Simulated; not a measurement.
# H2Ni2Tb, r2SCAN: a self-consistent calculation at fixed positions

Program: an electronic-structure code (development build), plane waves with its own PAW datasets. The cell is a crystal's, with a point defect. It was generated, and needn't be a real material.

## Input

Lengths are in Å, energies in eV and positions fractional. Keys for the starting density, mixing and convergence are left out.

```yaml
crystal:
  lattice:
    - [3.611678, -0.010712, -6.1e-05]
    - [1.822245, -5.560485, -0.017869]
    - [7.4e-05, -0.014055, -4.365264]
  atoms:
    - { symbol: H, position: [0.229333, 0.571008, 0.711579] }
    - { symbol: H, position: [0.849025, 0.429468, 0.269365] }
    - { symbol: Ni, position: [0.567527, 0.852598, 0.765032] }
    - { symbol: Ni, position: [0.47395, 0.146617, 0.250092] }
    - { symbol: Tb, position: [0.116073, 0.747721, 0.24196] }
kpoints:
  mp_grid: { grid: [5, 3, 4], shift: [0.5, 0.0, 0.5] }
magnetization:
  spin_polarized: false
scf:
  occupations: { method: fermi_dirac }
  lower_state_search: standard
hamiltonian:
  pseudopotentials: { kind: paw }
  xc: r2scan
basis:
  ecutwfc: 500
```

## Result

- Free energy: -21670.5628 eV per cell, -4334.1126 eV per atom (its zero depends on the PAW datasets)
- Energy extrapolated to zero smearing: -21670.4605 eV per cell
- Valence electrons: 57
- k-points at the start of the run: 30
- Spin: not polarised

Electrons near each atom are the smooth valence density's integral over a sphere (radii in Å: H 0.66, Ni 1.38, Tb 1.40). The spheres may overlap, only waves up to 11 Å⁻¹ are summed, and the values aren't ionic charges.

| Atom | Electrons |
|---|---|
| H 1 | 0.58 |
| H 2 | 0.57 |
| Ni 3 | 17.29 |
| Ni 4 | 17.14 |
| Tb 5 | 16.77 |

Long-wave Fourier components of the smooth valence density, as its integral over the cell times exp(-iG·r), in electrons:

| h k l | d, Å | Re | Im |
|---|---|---|---|
| 0 1 0 | 5.555 | 18.0 | 15.9 |
| 0 0 1 | 4.365 | 1.90 | -14.5 |
| 0 1 1 | 3.443 | -9.75 | 1.71 |
| 1 1 0 | 3.441 | -14.8 | 12.4 |
| 1 0 0 | 3.429 | -17.3 | -4.86 |
| 0 1 -1 | 3.422 | 11.9 | 1.70 |
| 0 2 0 | 2.777 | -17.0 | -0.30 |
| 1 1 1 | 2.705 | 21.0 | -8.72 |
| 1 1 -1 | 2.700 | -22.6 | 8.14 |
| 1 0 -1 | 2.699 | 12.5 | 7.38 |
| 1 0 1 | 2.694 | -14.0 | -6.85 |
| 1 2 0 | 2.593 | -9.11 | 6.86 |
| 1 -1 0 | 2.578 | -16.6 | -6.03 |
| 0 2 1 | 2.350 | -23.1 | 10.2 |

This state isn't known to be the ground state.
